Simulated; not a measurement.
# Li4Be2Si2O8, a composed functional: a self-consistent calculation at fixed positions

Program: an electronic-structure code (development build), plane waves with its own PAW datasets. The cell matches entry 9013066 of the Crystallography Open Database, at 1.005 times its volume per atom.

## Input

Lengths are in Å, energies in eV and positions fractional. Keys for the starting density, mixing and convergence are left out.

```yaml
crystal:
  lattice:
    - [4.687557, 0.0, 0.0]
    - [0.0, 4.957993, 0.0]
    - [-0.035367, 0.0, 6.139799]
  atoms:
    - { symbol: Li, position: [0.0, 0.162, 0.56] }
    - { symbol: Li, position: [0.5, 0.838, 0.06] }
    - { symbol: Li, position: [0.5, 0.325, 0.735] }
    - { symbol: Li, position: [0.0, 0.675, 0.235] }
    - { symbol: Be, position: [0.52, 0.33, 0.245] }
    - { symbol: Be, position: [0.02, 0.67, 0.745] }
    - { symbol: Si, position: [0.0, 0.17, 0.0] }
    - { symbol: Si, position: [0.5, 0.83, 0.5] }
    - { symbol: O, position: [0.355, 0.16, 0.05] }
    - { symbol: O, position: [0.855, 0.84, 0.55] }
    - { symbol: O, position: [0.42, 0.15, 0.455] }
    - { symbol: O, position: [0.92, 0.85, 0.955] }
    - { symbol: O, position: [0.42, 0.65, 0.235] }
    - { symbol: O, position: [0.92, 0.35, 0.735] }
    - { symbol: O, position: [0.845, 0.345, 0.205] }
    - { symbol: O, position: [0.345, 0.655, 0.705] }
kpoints:
  mp_grid: { grid: [4, 4, 3], shift: [0.0, 0.5, 0.0] }
magnetization:
  spin_polarized: false
scf:
  occupations: { method: fermi_dirac }
  lower_state_search: "off"
hamiltonian:
  pseudopotentials: { kind: paw }
  xc:
    exchange: { pbe: { weight: 1.0, kappa: 1.188, mu: 0.1105 } }
    correlation: pbesol
basis:
  ecutwfc: 420
```

## Result

- Free energy: -6729.0293 eV per cell, -420.5643 eV per atom (its zero depends on the PAW datasets)
- Energy extrapolated to zero smearing: -6729.0293 eV per cell
- Valence electrons: 72
- k-points at the start of the run: 14
- Spin: not polarised

Electrons near each atom are the smooth valence density's integral over a sphere (radii in Å: Li 1.40, Be 1.31, Si 1.40, O 0.95). The spheres may overlap, only waves up to 11 Å⁻¹ are summed, and the values aren't ionic charges.

| Atom | Electrons |
|---|---|
| Li 1 | 5.64 |
| Li 2 | 5.64 |
| Li 3 | 3.83 |
| Li 4 | 3.83 |
| Be 5 | 4.71 |
| Be 6 | 4.71 |
| Si 7 | 5.88 |
| Si 8 | 5.88 |
| O 9 | 5.86 |
| O 10 | 5.86 |
| O 11 | 5.86 |
| O 12 | 5.86 |
| O 13 | 5.83 |
| O 14 | 5.83 |
| O 15 | 5.86 |
| O 16 | 5.86 |

Long-wave Fourier components of the smooth valence density, as its integral over the cell times exp(-iG·r), in electrons:

| h k l | d, Å | Re | Im |
|---|---|---|---|
| 0 1 0 | 4.958 | 1.09 | 0.00 |
| 0 1 1 | 3.857 | -1.21 | -0.90 |
| 0 1 -1 | 3.857 | 1.21 | -0.90 |
| 1 0 -1 | 3.736 | 3.29 | -7.85 |
| 1 0 1 | 3.716 | 2.20 | 5.68 |
| 1 1 0 | 3.406 | 0.31 | -0.40 |
| 1 -1 0 | 3.406 | -0.31 | 0.40 |
| 0 0 2 | 3.070 | -1.71 | -10.7 |
| 1 1 -1 | 2.984 | 3.67 | -4.54 |
| 1 -1 -1 | 2.984 | 3.67 | -4.54 |
| 1 1 1 | 2.973 | -3.33 | 0.07 |
| 1 -1 1 | 2.973 | -3.33 | 0.07 |
| 0 1 2 | 2.610 | 20.2 | 2.51 |
| 0 1 -2 | 2.610 | 20.2 | -2.51 |

This state isn't known to be the ground state.
